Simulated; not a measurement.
# Cl8Sr6Co, a composed functional +U: a self-consistent calculation at fixed positions

Program: an electronic-structure code (development build), plane waves with its own PAW datasets. The cell is a known structure type with other elements put in, then strained and with its atoms displaced. It was generated, and needn't be a real material.

## Input

Lengths are in Å, energies in eV and positions fractional. Keys for the starting density, mixing and convergence are left out.

```yaml
crystal:
  lattice:
    - [0.015337, 5.824083, 5.858511]
    - [5.90627, 0.005802, 5.868046]
    - [5.927811, 5.855159, -0.015739]
  atoms:
    - { symbol: Cl, position: [0.778184, 0.222122, 0.227786] }
    - { symbol: Cl, position: [0.24243, 0.75593, 0.225138] }
    - { symbol: Cl, position: [0.226373, 0.755046, 0.781011] }
    - { symbol: Cl, position: [0.756223, 0.252717, 0.7381] }
    - { symbol: Cl, position: [0.261321, 0.233024, 0.755847] }
    - { symbol: Cl, position: [0.757025, 0.77172, 0.241229] }
    - { symbol: Cl, position: [0.243763, 0.270125, 0.235277] }
    - { symbol: Cl, position: [0.754997, 0.739252, 0.751293] }
    - { symbol: Sr, position: [0.535984, 0.987652, 0.965259] }
    - { symbol: Sr, position: [0.498991, 0.020438, 0.492046] }
    - { symbol: Sr, position: [0.999714, 0.504715, 0.498783] }
    - { symbol: Sr, position: [0.993712, 0.469388, 0.016577] }
    - { symbol: Sr, position: [0.505868, 0.506578, 0.003476] }
    - { symbol: Sr, position: [0.978724, 0.022798, 0.500684] }
    - { symbol: Co, position: [0.009146, 0.988278, 0.013408] }
kpoints:
  mp_grid: { grid: [3, 3, 3], shift: [0.0, 0.0, 0.0] }
magnetization:
  spin_polarized: false
scf:
  occupations: { method: gaussian, width: 0.0707 }
  lower_state_search: "off"
hamiltonian:
  pseudopotentials: { kind: paw }
  xc: { exchange: { slater: 0.1, rpw86: 0.9 }, correlation: pbe }
  hubbard:
    projectors: all-electron-ortho-atomic
    sites: [{ species: Co, l: d, u: 4.66, j: 0.92 }]
basis:
  ecutwfc: 420
```

## Result

- Free energy: -35246.6038 eV per cell, -2349.7736 eV per atom (its zero depends on the PAW datasets)
- Energy extrapolated to zero smearing: -35246.5800 eV per cell
- Valence electrons: 133
- k-points at the start of the run: 14
- Spin: not polarised

Electrons near each atom are the smooth valence density's integral over a sphere (radii in Å: Cl 1.28, Sr 1.40, Co 1.39). The spheres may overlap, only waves up to 11 Å⁻¹ are summed, and the values aren't ionic charges.

| Atom | Electrons |
|---|---|
| Cl 1 | 6.30 |
| Cl 2 | 6.25 |
| Cl 3 | 6.21 |
| Cl 4 | 6.26 |
| Cl 5 | 6.26 |
| Cl 6 | 6.23 |
| Cl 7 | 6.29 |
| Cl 8 | 6.33 |
| Sr 9 | 8.12 |
| Sr 10 | 8.10 |
| Sr 11 | 8.10 |
| Sr 12 | 8.13 |
| Sr 13 | 8.12 |
| Sr 14 | 8.11 |
| Co 15 | 16.17 |

Eigenvalues of the Hubbard occupation matrices (for one spin):

- Co 15 3d: 0.50 0.83 0.94 0.96 0.96

Long-wave Fourier components of the smooth valence density, as its integral over the cell times exp(-iG·r), in electrons:

| h k l | d, Å | Re | Im |
|---|---|---|---|
| 0 0 1 | 6.807 | 19.4 | -0.97 |
| 1 1 1 | 6.783 | 19.0 | -4.10 |
| 0 1 0 | 6.774 | 17.6 | -1.30 |
| 1 0 0 | 6.759 | 18.8 | 2.61 |
| 0 1 1 | 5.909 | 0.56 | 3.87 |
| 1 1 0 | 5.871 | 0.70 | 1.65 |
| 1 0 1 | 5.837 | 0.36 | -5.83 |
| 1 0 -1 | 4.167 | 2.99 | 2.05 |
| 1 1 2 | 4.166 | 2.55 | -6.85 |
| 1 2 1 | 4.163 | 1.99 | 2.37 |
| 0 1 -1 | 4.148 | 2.03 | 3.30 |
| 1 -1 0 | 4.140 | 2.18 | 2.17 |
| 2 1 1 | 4.130 | 2.08 | -2.82 |
| 0 1 2 | 3.566 | 9.49 | 1.13 |

This state isn't known to be the ground state.
